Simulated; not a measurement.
# I2Na2O8, r2SCAN: a self-consistent calculation at fixed positions

Program: an electronic-structure code (development build), plane waves with its own PAW datasets. The cell matches entry 2106357 of the Crystallography Open Database, at 0.997 times its volume per atom.

## Input

Lengths are in Å, energies in eV and positions fractional. Keys for the starting density, mixing and convergence are left out.

```yaml
crystal:
  lattice:
    - [-2.6661081, 2.6661081, 5.96814567]
    - [2.6661081, -2.6661081, 5.96814567]
    - [2.6661081, 2.6661081, -5.96814567]
  atoms:
    - { symbol: I, position: [0.0, 0.0, 0.0] }
    - { symbol: I, position: [0.75, 0.25, 0.5] }
    - { symbol: Na, position: [0.5, 0.5, 0.0] }
    - { symbol: Na, position: [0.25, 0.75, 0.5] }
    - { symbol: O, position: [0.2307, 0.8465, 0.916] }
    - { symbol: O, position: [0.5965, 0.1805, 0.1158] }
    - { symbol: O, position: [0.9305, 0.3147, 0.084] }
    - { symbol: O, position: [0.0647, 0.4807, 0.8842] }
    - { symbol: O, position: [0.5193, 0.4035, 0.584] }
    - { symbol: O, position: [0.1535, 0.0695, 0.3842] }
    - { symbol: O, position: [0.8195, 0.9353, 0.416] }
    - { symbol: O, position: [0.6853, 0.7693, 0.6158] }
kpoints:
  mp_grid: { grid: [4, 4, 5], shift: [0.0, 0.0, 0.5] }
magnetization:
  spin_polarized: false
scf:
  occupations: { method: fermi_dirac }
  lower_state_search: "off"
hamiltonian:
  pseudopotentials: { kind: paw }
  xc: r2scan
basis:
  ecutwfc: 500
```

## Result

- Free energy: -22569.3956 eV per cell, -1880.7830 eV per atom (its zero depends on the PAW datasets)
- Energy extrapolated to zero smearing: -22569.3956 eV per cell
- Valence electrons: 100
- k-points at the start of the run: 42
- Spin: not polarised

Electrons near each atom are the smooth valence density's integral over a sphere (radii in Å: I 1.40, Na 1.40, O 0.95). The spheres may overlap, only waves up to 11 Å⁻¹ are summed, and the values aren't ionic charges.

| Atom | Electrons |
|---|---|
| I 1 | 16.83 |
| I 2 | 16.83 |
| Na 3 | 8.22 |
| Na 4 | 8.22 |
| O 5 | 5.76 |
| O 6 | 5.76 |
| O 7 | 5.76 |
| O 8 | 5.76 |
| O 9 | 5.76 |
| O 10 | 5.76 |
| O 11 | 5.76 |
| O 12 | 5.76 |

Long-wave Fourier components of the smooth valence density, as its integral over the cell times exp(-iG·r), in electrons:

| h k l | d, Å | Re | Im |
|---|---|---|---|
| 1 0 -1 | 4.869 | 9.31 | -9.31 |
| 0 1 0 | 4.869 | 9.31 | -9.31 |
| 0 1 -1 | 4.869 | 9.31 | 9.31 |
| 1 0 0 | 4.869 | 9.31 | 9.31 |
| 1 2 -2 | 3.189 | 8.21 | -8.21 |
| 1 2 -1 | 3.189 | 8.21 | 8.21 |
| 2 1 -2 | 3.189 | 8.21 | 8.21 |
| 2 1 -1 | 3.189 | 8.21 | -8.21 |
| 0 2 -1 | 3.188 | 35.1 | 0.00 |
| 1 1 -2 | 3.188 | 35.1 | 0.00 |
| 2 0 -1 | 3.188 | 35.1 | 0.00 |
| 1 1 0 | 3.188 | 35.1 | 0.00 |
| 2 2 -2 | 2.984 | 17.2 | 0.00 |
| 1 -1 1 | 2.666 | 9.15 | 0.00 |

This state isn't known to be the ground state.
